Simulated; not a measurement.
# EuS2Mo, PBE +U with spin-orbit coupling: a self-consistent calculation at fixed positions

Program: an electronic-structure code (development build), plane waves with its own PAW datasets. The cell is a known structure type with other elements put in, at an estimated volume. It was generated, and needn't be a real material.

## Input

Lengths are in Å, energies in eV and positions fractional. Keys for the starting density, mixing and convergence are left out.

```yaml
crystal:
  lattice:
    - [1.968144, 3.408924, 0.0]
    - [-1.968144, 3.408924, 0.0]
    - [-1.968144, 1.136305, 7.44515]
  atoms:
    - { symbol: Eu, position: [0.0, 0.0, 0.0], spin: 7, spin_axis: [-0.25284, 0.14597, 0.95643] }
    - { symbol: S, position: [0.264, 0.472, 0.792] }
    - { symbol: S, position: [0.736, 0.528, 0.208] }
    - { symbol: Mo, position: [0.5, 0.0, 0.5], spin: 2, spin_axis: [-0.25284, 0.14597, 0.95643] }
kpoints:
  mp_grid: { grid: [5, 6, 3], shift: [0.0, 0.0, 0.0] }
magnetization:
  noncollinear: true
  spin_orbit: true
scf:
  occupations: { method: fermi_dirac }
hamiltonian:
  pseudopotentials: { kind: paw_fr }
  xc: pbe
  hubbard:
    projectors: all-electron-ortho-atomic
    sites: [{ species: Eu, l: f, u_eff: 2.39 }]
basis:
  ecutwfc: 420
```

## Result

- Free energy: -15537.7244 eV per cell, -3884.4311 eV per atom (its zero depends on the PAW datasets)
- Energy extrapolated to zero smearing: -15537.6636 eV per cell
- Valence electrons: 43
- k-points at the start of the run: 46
- Spin: spinor wavefunctions
- Total spin moment of the cell: about (-9.4, 5.0, 2.3) μB

Electrons near each atom are the smooth valence density's integral over a sphere (radii in Å: Eu 1.40, S 1.32, Mo 1.40). The spheres may overlap, only waves up to 11 Å⁻¹ are summed, and the values aren't ionic charges. The spin moments are the program's own, under a smooth weight round each atom that overlaps its neighbours', so an atom can show some of a neighbour's spin and they needn't add up to the total.

| Atom | Electrons | Spin moment (x, y, z), μB |
|---|---|---|
| Eu 1 | 14.91 | -5.39, 2.85, 1.35 |
| S 2 | 5.34 | 0.00, 0.00, 0.00 |
| S 3 | 5.34 | 0.00, 0.00, 0.00 |
| Mo 4 | 12.03 | -2.41, 1.29, 0.56 |

Eigenvalues of the Hubbard occupation matrices (spin and orbital together):

- Eu 1 4f: 0.00 0.00 0.00 0.00 0.01 0.01 0.01 0.75 0.96 0.97 0.99 0.99 0.99 1.00

Long-wave Fourier components of the smooth valence density, as its integral over the cell times exp(-iG·r), in electrons:

| h k l | d, Å | Re | Im |
|---|---|---|---|
| 0 0 1 | 7.445 | 5.48 | 0.00 |
| 0 0 2 | 3.723 | 14.4 | 0.00 |
| 0 1 1 | 3.370 | 1.55 | 0.00 |
| 1 0 0 | 3.370 | 1.55 | 0.00 |
| 1 1 0 | 3.370 | 1.55 | 0.00 |
| 0 1 0 | 3.260 | 12.8 | 0.00 |
| 1 0 -1 | 3.260 | 12.8 | 0.00 |
| 1 1 1 | 3.260 | 12.8 | 0.00 |
| 1 1 -1 | 2.910 | 21.7 | 0.00 |
| 0 1 2 | 2.910 | 21.7 | 0.00 |
| 1 0 1 | 2.910 | 21.7 | 0.00 |
| 0 0 3 | 2.482 | -0.80 | 0.00 |
| 1 1 -2 | 2.329 | 3.50 | 0.00 |
| 0 1 3 | 2.329 | 3.49 | 0.00 |

This state isn't known to be the ground state.
